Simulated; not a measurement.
# K2Al2Si2O8, r2SCAN: a self-consistent calculation at fixed positions

Program: an electronic-structure code (development build), plane waves with its own PAW datasets. The cell is disordered. It was generated, and needn't be a real material.

## Input

Lengths are in Å, energies in eV and positions fractional. Keys for the starting density, mixing and convergence are left out.

```yaml
crystal:
  lattice:
    - [6.29827, -0.255433, 0.446696]
    - [-0.078652, 5.84184, -0.778504]
    - [-0.358479, 0.894124, 5.541906]
  atoms:
    - { symbol: K, position: [0.137769, 0.371112, 0.920835] }
    - { symbol: K, position: [0.320209, 0.023103, 0.434702] }
    - { symbol: Al, position: [0.633927, 0.78674, 0.091091] }
    - { symbol: Al, position: [0.781711, 0.139696, 0.612174] }
    - { symbol: Si, position: [0.234807, 0.521877, 0.416493] }
    - { symbol: Si, position: [0.611806, 0.455608, 0.384473] }
    - { symbol: O, position: [0.710398, 0.50546, 0.748238] }
    - { symbol: O, position: [0.99489, 0.797386, 0.04792] }
    - { symbol: O, position: [0.323512, 0.816673, 0.899651] }
    - { symbol: O, position: [0.472792, 0.093607, 0.972296] }
    - { symbol: O, position: [0.90556, 0.834764, 0.448699] }
    - { symbol: O, position: [0.918886, 0.093892, 0.253555] }
    - { symbol: O, position: [0.924377, 0.573596, 0.278465] }
    - { symbol: O, position: [0.83804, 0.79746, 0.768382] }
kpoints:
  mp_grid: { grid: [3, 3, 3], shift: [0.5, 0.5, 0.5] }
magnetization:
  spin_polarized: false
scf:
  occupations: { method: fermi_dirac }
  lower_state_search: "off"
hamiltonian:
  pseudopotentials: { kind: paw }
  xc: r2scan
basis:
  ecutwfc: 500
```

## Result

- Free energy: -9967.3917 eV per cell, -711.9566 eV per atom (its zero depends on the PAW datasets)
- Energy extrapolated to zero smearing: -9967.2868 eV per cell
- Valence electrons: 80
- k-points at the start of the run: 14
- Spin: not polarised

Electrons near each atom are the smooth valence density's integral over a sphere (radii in Å: K 1.40, Al 1.40, Si 1.40, O 0.95). The spheres may overlap, only waves up to 11 Å⁻¹ are summed, and the values aren't ionic charges.

| Atom | Electrons |
|---|---|
| K 1 | 7.90 |
| K 2 | 7.94 |
| Al 3 | 1.79 |
| Al 4 | 1.81 |
| Si 5 | 2.95 |
| Si 6 | 3.22 |
| O 7 | 5.44 |
| O 8 | 5.34 |
| O 9 | 5.36 |
| O 10 | 5.39 |
| O 11 | 5.39 |
| O 12 | 5.41 |
| O 13 | 5.48 |
| O 14 | 5.41 |

Long-wave Fourier components of the smooth valence density, as the integral over the cell of the density times exp(-iG·r), in electrons:

| h k l | d, Å | Re | Im |
|---|---|---|---|
| 1 0 0 | 6.307 | 12.4 | 2.42 |
| 0 1 0 | 5.880 | 5.40 | 10.4 |
| 0 0 1 | 5.623 | 5.08 | -1.48 |
| 1 -1 0 | 4.442 | 2.43 | -14.1 |
| 1 0 1 | 4.200 | -1.20 | -13.7 |
| 1 0 -1 | 4.194 | 0.83 | 2.62 |
| 1 1 0 | 4.172 | -10.4 | 2.55 |
| 0 1 1 | 4.122 | -3.56 | -4.71 |
| 0 1 -1 | 4.008 | 1.57 | 5.07 |
| 1 -1 -1 | 3.521 | -6.46 | 3.62 |
| 1 -1 1 | 3.452 | -6.59 | 5.85 |
| 1 1 1 | 3.385 | -0.89 | -0.42 |
| 1 1 -1 | 3.317 | -6.99 | 5.57 |
| 2 0 0 | 3.153 | 1.23 | 16.2 |

This state isn't known to be the ground state.
